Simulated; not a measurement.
# GaF6N2, a composed functional: a self-consistent calculation at fixed positions

Program: an electronic-structure code (development build), plane waves with its own PAW datasets. The cell is a known structure type with other elements put in, then strained and with its atoms displaced. It was generated, and needn't be a real material.

## Input

Lengths are in Å, energies in eV and positions fractional. Keys for the starting density, mixing and convergence are left out.

```yaml
crystal:
  lattice:
    - [5.801779, 0.002174, -0.003314]
    - [-2.899007, 5.020458, 0.004466]
    - [-0.002744, 0.002686, 4.802086]
  atoms:
    - { symbol: Ga, position: [0.961927, 0.979501, 0.96671] }
    - { symbol: F, position: [0.156582, 0.88221, 0.174828] }
    - { symbol: F, position: [0.116835, 0.253809, 0.175939] }
    - { symbol: F, position: [0.672022, 0.84308, 0.197592] }
    - { symbol: F, position: [0.853353, 0.122095, 0.801366] }
    - { symbol: F, position: [0.30145, 0.152778, 0.794836] }
    - { symbol: F, position: [0.865811, 0.728097, 0.779249] }
    - { symbol: "N", position: [0.332805, 0.655515, 0.278467] }
    - { symbol: "N", position: [0.6627, 0.348735, 0.691495] }
kpoints:
  mp_grid: { grid: [4, 4, 4], shift: [0.0, 0.0, 0.5] }
magnetization:
  spin_polarized: false
scf:
  occupations: { method: methfessel_paxton, width: 0.1152 }
  lower_state_search: "off"
hamiltonian:
  pseudopotentials: { kind: paw }
  xc: { exchange: { b88: 0.56, rpbe: 0.44 }, correlation: pbe }
basis:
  ecutwfc: 420
```

## Result

- Free energy: -9400.8410 eV per cell, -1044.5379 eV per atom (its zero depends on the PAW datasets)
- Energy extrapolated to zero smearing: -9400.8385 eV per cell
- Valence electrons: 65
- k-points at the start of the run: 32
- Spin: not polarised

Electrons near each atom are the smooth valence density's integral over a sphere (radii in Å: Ga 1.40, F 0.96, N 1.02). The spheres may overlap, only waves up to 11 Å⁻¹ are summed, and the values aren't ionic charges.

| Atom | Electrons |
|---|---|
| Ga 1 | 17.13 |
| F 2 | 6.65 |
| F 3 | 6.72 |
| F 4 | 6.64 |
| F 5 | 6.95 |
| F 6 | 6.60 |
| F 7 | 6.85 |
| N 8 | 3.97 |
| N 9 | 3.94 |

Long-wave Fourier components of the smooth valence density, as its integral over the cell times exp(-iG·r), in electrons:

| h k l | d, Å | Re | Im |
|---|---|---|---|
| 1 0 0 | 5.025 | 17.9 | 2.28 |
| 1 -1 0 | 5.022 | 20.8 | 1.59 |
| 0 1 0 | 5.021 | 21.7 | 1.25 |
| 0 0 1 | 4.802 | 21.1 | 3.06 |
| 1 -1 -1 | 3.474 | 1.10 | -1.00 |
| 1 0 -1 | 3.473 | 26.2 | -3.00 |
| 0 1 1 | 3.473 | 25.8 | 2.52 |
| 1 0 1 | 3.471 | 1.47 | 3.30 |
| 0 1 -1 | 3.469 | 4.75 | -0.86 |
| 1 -1 1 | 3.468 | 25.9 | 5.69 |
| 2 -1 0 | 2.901 | 4.95 | 2.72 |
| 1 1 0 | 2.901 | 6.12 | 0.84 |
| 1 -2 0 | 2.899 | 8.20 | 1.26 |
| 2 0 0 | 2.513 | -5.25 | 2.83 |

This state isn't known to be the ground state.
